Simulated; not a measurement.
# Sc2I4, PBE: a self-consistent calculation at fixed positions

Program: an electronic-structure code (development build), plane waves with its own PAW datasets. The cell is a known structure type with other elements put in, then strained and with its atoms displaced. It was generated, and needn't be a real material.

## Input

Lengths are in Å, energies in eV and positions fractional. Keys for the starting density, mixing and convergence are left out.

```yaml
crystal:
  lattice:
    - [1.912947, 3.345208, -0.02109]
    - [-1.951709, 3.367587, -0.025744]
    - [0.018347, -0.106595, 15.519671]
  atoms:
    - { symbol: Sc, position: [0.299738, 0.355397, 0.25248] }
    - { symbol: Sc, position: [0.569805, 0.661647, 0.749076] }
    - { symbol: I, position: [0.34784, 0.279626, 0.618181] }
    - { symbol: I, position: [0.708916, 0.663373, 0.125533] }
    - { symbol: I, position: [0.373979, 0.346943, 0.882569] }
    - { symbol: I, position: [0.636924, 0.688046, 0.372373] }
kpoints:
  mp_grid: { grid: [5, 5, 2], shift: [0.5, 0.0, 0.5] }
magnetization:
  spin_polarized: false
scf:
  occupations: { method: fermi_dirac }
  lower_state_search: "off"
hamiltonian:
  pseudopotentials: { kind: paw }
  xc: pbe
basis:
  ecutwfc: 420
```

## Result

- Free energy: -34329.3484 eV per cell, -5721.5581 eV per atom (its zero depends on the PAW datasets)
- Energy extrapolated to zero smearing: -34329.2533 eV per cell
- Valence electrons: 90
- k-points at the start of the run: 25
- Spin: not polarised

Electrons near each atom are the smooth valence density's integral over a sphere (radii in Å: Sc 1.40, I 1.40). The spheres may overlap, only waves up to 11 Å⁻¹ are summed, and the values aren't ionic charges.

| Atom | Electrons |
|---|---|
| Sc 1 | 9.52 |
| Sc 2 | 9.46 |
| I 3 | 15.14 |
| I 4 | 15.15 |
| I 5 | 15.14 |
| I 6 | 15.17 |

Long-wave Fourier components of the smooth valence density, as its integral over the cell times exp(-iG·r), in electrons:

| h k l | d, Å | Re | Im |
|---|---|---|---|
| 0 0 1 | 15.518 | -0.01 | -1.32 |
| 0 0 2 | 7.759 | -17.5 | 0.16 |
| 0 0 3 | 5.173 | 1.09 | 3.14 |
| 0 0 4 | 3.880 | -33.3 | -0.72 |
| 0 1 0 | 3.366 | -26.2 | 0.15 |
| 1 1 0 | 3.356 | -25.4 | -0.08 |
| 1 0 0 | 3.332 | -32.4 | -1.45 |
| 0 1 -1 | 3.296 | -20.2 | -1.15 |
| 1 1 -1 | 3.290 | 15.0 | -3.77 |
| 0 1 1 | 3.283 | 11.9 | 2.92 |
| 1 1 1 | 3.271 | -10.4 | 10.4 |
| 1 0 -1 | 3.261 | -13.3 | 8.95 |
| 1 0 1 | 3.255 | 17.3 | -3.80 |
| 0 0 5 | 3.104 | -1.36 | 4.34 |

This state isn't known to be the ground state.
